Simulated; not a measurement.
# Bi2YIO4, PBE: a self-consistent calculation at fixed positions

Program: an electronic-structure code (development build), plane waves with its own PAW datasets. The cell matches entry 1526549 of the Crystallography Open Database, at 1.032 times its volume per atom.

## Input

Lengths are in Å, energies in eV and positions fractional. Keys for the starting density, mixing and convergence are left out.

```yaml
crystal:
  lattice:
    - [3.938657, 0.0, 0.0]
    - [0.0, 3.938657, 0.0]
    - [0.0, 0.0, 9.652371]
  atoms:
    - { symbol: Bi, position: [0.5, 0.5, 0.7414] }
    - { symbol: Bi, position: [0.5, 0.5, 0.2586] }
    - { symbol: "Y", position: [0.0, 0.0, 0.0] }
    - { symbol: I, position: [0.0, 0.0, 0.5] }
    - { symbol: O, position: [0.5, 0.0, 0.858] }
    - { symbol: O, position: [0.0, 0.5, 0.858] }
    - { symbol: O, position: [0.5, 0.0, 0.142] }
    - { symbol: O, position: [0.0, 0.5, 0.142] }
kpoints:
  mp_grid: { grid: [5, 5, 2], shift: [0.5, 0.5, 0.0] }
magnetization:
  spin_polarized: false
scf:
  occupations: { method: fermi_dirac }
  lower_state_search: "off"
hamiltonian:
  pseudopotentials: { kind: paw }
  xc: pbe
basis:
  ecutwfc: 420
```

## Result

- Free energy: -38429.8221 eV per cell, -4803.7278 eV per atom (its zero depends on the PAW datasets)
- Energy extrapolated to zero smearing: -38429.8221 eV per cell
- Valence electrons: 82
- k-points at the start of the run: 12
- Spin: not polarised

Electrons near each atom are the smooth valence density's integral over a sphere (radii in Å: Bi 1.40, Y 1.40, I 1.40, O 0.95). The spheres may overlap, only waves up to 11 Å⁻¹ are summed, and the values aren't ionic charges.

| Atom | Electrons |
|---|---|
| Bi 1 | 12.68 |
| Bi 2 | 12.68 |
| Y 3 | 8.87 |
| I 4 | 15.12 |
| O 5 | 5.67 |
| O 6 | 5.67 |
| O 7 | 5.67 |
| O 8 | 5.67 |

Long-wave Fourier components of the smooth valence density, as the integral over the cell of the density times exp(-iG·r), in electrons:

| h k l | d, Å | Re | Im |
|---|---|---|---|
| 0 0 1 | 9.652 | 7.20 | 0.00 |
| 0 0 2 | 4.826 | -5.38 | 0.00 |
| 0 1 0 | 3.939 | -0.54 | 0.00 |
| 1 0 0 | 3.939 | -0.54 | 0.00 |
| 0 1 1 | 3.647 | -4.23 | 0.00 |
| 0 1 -1 | 3.647 | -4.23 | 0.00 |
| 1 0 1 | 3.647 | -4.23 | 0.00 |
| 1 0 -1 | 3.647 | -4.23 | 0.00 |
| 0 0 3 | 3.217 | -19.2 | 0.00 |
| 0 1 2 | 3.051 | 31.5 | 0.00 |
| 0 1 -2 | 3.051 | 31.5 | 0.00 |
| 1 0 2 | 3.051 | 31.5 | 0.00 |
| 1 0 -2 | 3.051 | 31.5 | 0.00 |
| 1 1 0 | 2.785 | 11.5 | 0.00 |

This state isn't known to be the ground state.
